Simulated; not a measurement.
# Ni2Os4, PBE: a self-consistent calculation at fixed positions

Program: an electronic-structure code (development build), plane waves with its own PAW datasets. The cell is a known structure type with other elements put in, at an estimated volume. It was generated, and needn't be a real material.

## Input

Lengths are in Å, energies in eV and positions fractional. Keys for the starting density, mixing and convergence are left out.

```yaml
crystal:
  lattice:
    - [0.0, 3.348761, 3.348761]
    - [3.348761, 0.0, 3.348761]
    - [3.348761, 3.348761, 0.0]
  atoms:
    - { symbol: Ni, position: [0.0, 0.0, 0.0] }
    - { symbol: Ni, position: [0.25, 0.25, 0.25] }
    - { symbol: Os, position: [0.625, 0.625, 0.625] }
    - { symbol: Os, position: [0.125, 0.625, 0.625] }
    - { symbol: Os, position: [0.625, 0.625, 0.125] }
    - { symbol: Os, position: [0.625, 0.125, 0.625] }
kpoints:
  mp_grid: { grid: [5, 5, 5], shift: [0.0, 0.0, 0.0] }
magnetization:
  spin_polarized: false
scf:
  occupations: { method: fermi_dirac }
  lower_state_search: "off"
hamiltonian:
  pseudopotentials: { kind: paw }
  xc: pbe
basis:
  ecutwfc: 420
```

## Result

- Free energy: -57208.7441 eV per cell, -9534.7907 eV per atom (its zero depends on the PAW datasets)
- Energy extrapolated to zero smearing: -57208.6126 eV per cell
- Valence electrons: 100
- k-points at the start of the run: 10
- Spin: not polarised

Electrons near each atom are the smooth valence density's integral over a sphere (radii in Å: Ni 1.38, Os 1.40). The spheres may overlap, only waves up to 11 Å⁻¹ are summed, and the values aren't ionic charges.

| Atom | Electrons |
|---|---|
| Ni 1 | 17.77 |
| Ni 2 | 17.77 |
| Os 3 | 16.03 |
| Os 4 | 16.03 |
| Os 5 | 16.03 |
| Os 6 | 16.03 |

Long-wave Fourier components of the smooth valence density, as its integral over the cell times exp(-iG·r), in electrons:

| h k l | d, Å | Re | Im |
|---|---|---|---|
| 0 0 1 | 3.867 | -0.77 | 0.77 |
| 0 1 0 | 3.867 | -0.77 | 0.77 |
| 1 0 0 | 3.867 | -0.77 | 0.77 |
| 1 1 1 | 3.867 | -0.77 | -0.77 |
| 1 2 1 | 2.368 | 23.8 | 0.00 |
| 2 1 1 | 2.368 | 23.8 | 0.00 |
| 0 1 -1 | 2.368 | 23.8 | 0.00 |
| 1 0 -1 | 2.368 | 23.8 | 0.00 |
| 1 1 2 | 2.368 | 23.8 | 0.00 |
| 1 -1 0 | 2.368 | 23.8 | 0.00 |
| 0 1 2 | 2.019 | 17.8 | 17.8 |
| 0 2 1 | 2.019 | 17.8 | 17.8 |
| 1 0 2 | 2.019 | 17.8 | 17.8 |
| 1 1 -1 | 2.019 | 17.8 | -17.8 |

This state isn't known to be the ground state.
